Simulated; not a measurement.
# YbB2Ru3, r2SCAN: a self-consistent calculation at fixed positions

Program: an electronic-structure code (development build), plane waves with its own PAW datasets. The cell is strained, with displaced atoms. It was generated, and needn't be a real material.

## Input

Lengths are in Å, energies in eV and positions fractional. Keys for the starting density, mixing and convergence are left out.

```yaml
crystal:
  lattice:
    - [2.709252, 4.710971, -0.03098]
    - [-2.767136, 4.744391, -0.028928]
    - [-0.00113, -0.019044, 2.983388]
  atoms:
    - { symbol: Yb, position: [0.008273, 0.001815, 0.997247] }
    - { symbol: B, position: [0.33065, 0.333105, 0.988579] }
    - { symbol: B, position: [0.662969, 0.673272, 0.995727] }
    - { symbol: Ru, position: [0.499415, 0.49705, 0.485795] }
    - { symbol: Ru, position: [0.497164, 0.987857, 0.488494] }
    - { symbol: Ru, position: [0.003671, 0.498823, 0.487224] }
kpoints:
  mp_grid: { grid: [4, 4, 6], shift: [0.5, 0.5, 0.5] }
magnetization:
  spin_polarized: false
scf:
  occupations: { method: fermi_dirac }
  lower_state_search: standard
hamiltonian:
  pseudopotentials: { kind: paw }
  xc: r2scan
basis:
  ecutwfc: 500
```

## Result

- Free energy: -31793.5490 eV per cell, -5298.9248 eV per atom (its zero depends on the PAW datasets)
- Energy extrapolated to zero smearing: -31793.4259 eV per cell
- Valence electrons: 78
- k-points at the start of the run: 48
- Spin: not polarised

Electrons near each atom are the smooth valence density's integral over a sphere (radii in Å: Yb 1.40, B 1.15, Ru 1.40). The spheres may overlap, only waves up to 11 Å⁻¹ are summed, and the values aren't ionic charges.

| Atom | Electrons |
|---|---|
| Yb 1 | 22.14 |
| B 2 | 3.21 |
| B 3 | 3.26 |
| Ru 4 | 15.56 |
| Ru 5 | 15.60 |
| Ru 6 | 15.59 |

Long-wave Fourier components of the smooth valence density, as its integral over the cell times exp(-iG·r), in electrons:

| h k l | d, Å | Re | Im |
|---|---|---|---|
| 0 1 0 | 4.764 | 5.07 | 0.47 |
| 1 1 0 | 4.727 | 4.97 | -2.01 |
| 1 0 0 | 4.714 | 4.98 | -1.67 |
| 0 0 1 | 2.983 | -9.64 | -1.92 |
| 1 2 0 | 2.746 | 8.95 | -3.18 |
| 1 -1 0 | 2.738 | 8.83 | 0.16 |
| 2 1 0 | 2.717 | 8.65 | -0.65 |
| 1 1 -1 | 2.537 | 21.7 | -1.18 |
| 0 1 -1 | 2.535 | 21.7 | -1.55 |
| 1 0 -1 | 2.529 | 21.6 | -1.27 |
| 0 1 1 | 2.522 | 21.7 | 0.44 |
| 1 0 1 | 2.513 | 21.5 | 0.45 |
| 1 1 1 | 2.509 | 21.4 | 0.23 |
| 0 2 0 | 2.382 | 35.3 | 1.28 |

This state isn't known to be the ground state.
